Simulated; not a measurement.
# HSiGaCa, a composed functional: a self-consistent calculation at fixed positions

Program: an electronic-structure code (development build), plane waves with its own PAW datasets. The cell is strained, with displaced atoms. It was generated, and needn't be a real material.

## Input

Lengths are in Å, energies in eV and positions fractional. Keys for the starting density, mixing and convergence are left out.

```yaml
crystal:
  lattice:
    - [4.222124, -0.037316, 0.068415]
    - [-2.143379, 3.62797, 0.095555]
    - [0.079648, 0.174438, 4.630923]
  atoms:
    - { symbol: H, position: [0.683833, 0.372654, 0.946385] }
    - { symbol: Si, position: [0.344226, 0.659307, 0.414373] }
    - { symbol: Ga, position: [0.651306, 0.349733, 0.55065] }
    - { symbol: Ca, position: [0.016745, 0.994498, 0.998448] }
kpoints:
  mp_grid: { grid: [5, 5, 4], shift: [0.0, 0.5, 0.5] }
magnetization:
  spin_polarized: false
scf:
  occupations: { method: fermi_dirac }
  lower_state_search: "off"
hamiltonian:
  pseudopotentials: { kind: paw }
  xc: { exchange: r2scan, correlation: pbesol }
basis:
  ecutwfc: 500
```

## Result

- Free energy: -6279.6731 eV per cell, -1569.9183 eV per atom (its zero depends on the PAW datasets)
- Energy extrapolated to zero smearing: -6279.6718 eV per cell
- Valence electrons: 28
- k-points at the start of the run: 50
- Spin: not polarised

Electrons near each atom are the smooth valence density's integral over a sphere (radii in Å: H 0.66, Si 1.40, Ga 1.40, Ca 1.40). The spheres may overlap, only waves up to 11 Å⁻¹ are summed, and the values aren't ionic charges.

| Atom | Electrons |
|---|---|
| H 1 | 0.67 |
| Si 2 | 3.37 |
| Ga 3 | 12.21 |
| Ca 4 | 8.39 |

Long-wave Fourier components of the smooth valence density, as its integral over the cell times exp(-iG·r), in electrons:

| h k l | d, Å | Re | Im |
|---|---|---|---|
| 0 0 1 | 4.620 | -4.17 | 2.51 |
| 1 -1 0 | 3.673 | 2.14 | -9.49 |
| 1 0 0 | 3.610 | -0.80 | 6.71 |
| 0 1 0 | 3.601 | -0.99 | -6.92 |
| 0 1 1 | 2.948 | 13.5 | 4.43 |
| 1 0 1 | 2.941 | 7.69 | -7.55 |
| 1 -1 -1 | 2.886 | 4.75 | 6.59 |
| 1 -1 1 | 2.864 | 11.4 | 5.17 |
| 1 0 -1 | 2.757 | 12.8 | -4.71 |
| 0 1 -1 | 2.744 | 7.12 | 7.31 |
| 0 0 2 | 2.310 | 11.2 | -3.94 |
| 2 -1 0 | 2.110 | 11.2 | 1.17 |
| 1 -2 0 | 2.105 | 11.2 | 1.67 |
| 1 1 0 | 2.069 | 11.3 | -0.50 |

This state isn't known to be the ground state.
